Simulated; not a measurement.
# Pt4LuCd, a composed functional: a self-consistent calculation at fixed positions

Program: an electronic-structure code (development build), plane waves with its own PAW datasets. The cell is a known structure type with other elements put in, then strained and with its atoms displaced. It was generated, and needn't be a real material.

## Input

Lengths are in Å, energies in eV and positions fractional. Keys for the starting density, mixing and convergence are left out.

```yaml
crystal:
  lattice:
    - [0.042478, 3.758656, 3.700021]
    - [3.724854, 0.043987, 3.698512]
    - [3.729672, 3.761965, 0.039169]
  atoms:
    - { symbol: Pt, position: [0.623756, 0.64127, 0.606665] }
    - { symbol: Pt, position: [0.136132, 0.609782, 0.651963] }
    - { symbol: Pt, position: [0.598317, 0.64268, 0.104867] }
    - { symbol: Pt, position: [0.66917, 0.147207, 0.579385] }
    - { symbol: Lu, position: [0.291934, 0.253118, 0.225186] }
    - { symbol: Cd, position: [0.021578, 0.011556, 0.974157] }
kpoints:
  mp_grid: { grid: [3, 3, 3], shift: [0, 0, 0] }
magnetization:
  spin_polarized: false
scf:
  occupations: { method: fermi_dirac, width: 0.0791 }
hamiltonian:
  pseudopotentials: { kind: paw }
  xc: { preset: r2scan0, exx: 0.284 }
basis:
  ecutwfc: 500
```

## Result

The hybrid ran on the mesh above. Its free energy and density were then corrected to a 4×4×4 mesh, by adding the change that an r2SCAN run showed between the two meshes.

- Free energy: -73142.4669 eV per cell, -12190.4111 eV per atom (its zero depends on the PAW datasets)
- Valence electrons: 117
- k-points at the start of the run: 14
- Spin: not polarised

Electrons near each atom are the smooth valence density's integral over a sphere (radii in Å: Pt 1.40, Lu 1.40, Cd 1.40). The spheres may overlap, only waves up to 11 Å⁻¹ are summed, and the values aren't ionic charges.

| Atom | Electrons |
|---|---|
| Pt 1 | 17.34 |
| Pt 2 | 17.33 |
| Pt 3 | 17.35 |
| Pt 4 | 17.34 |
| Lu 5 | 22.83 |
| Cd 6 | 18.76 |

Long-wave Fourier components of the smooth valence density, as its integral over the cell times exp(-iG·r), in electrons:

| h k l | d, Å | Re | Im |
|---|---|---|---|
| 1 1 1 | 4.330 | -1.81 | 1.02 |
| 0 0 1 | 4.269 | -1.10 | 0.80 |
| 1 0 0 | 4.264 | -8.20 | -2.23 |
| 0 1 0 | 4.262 | -4.14 | -1.96 |
| 1 0 1 | 3.738 | -2.78 | 1.65 |
| 0 1 1 | 3.706 | -6.66 | -1.34 |
| 1 1 0 | 3.679 | 0.94 | 1.16 |
| 1 1 2 | 2.648 | 27.9 | -3.83 |
| 2 1 1 | 2.636 | 25.4 | -6.97 |
| 1 2 1 | 2.624 | 27.9 | -0.18 |
| 1 -1 0 | 2.615 | 27.1 | 1.96 |
| 0 1 -1 | 2.608 | 27.7 | 1.01 |
| 1 0 -1 | 2.598 | 24.3 | -17.3 |
| 2 1 2 | 2.266 | 19.4 | -22.0 |

This state isn't known to be the ground state.
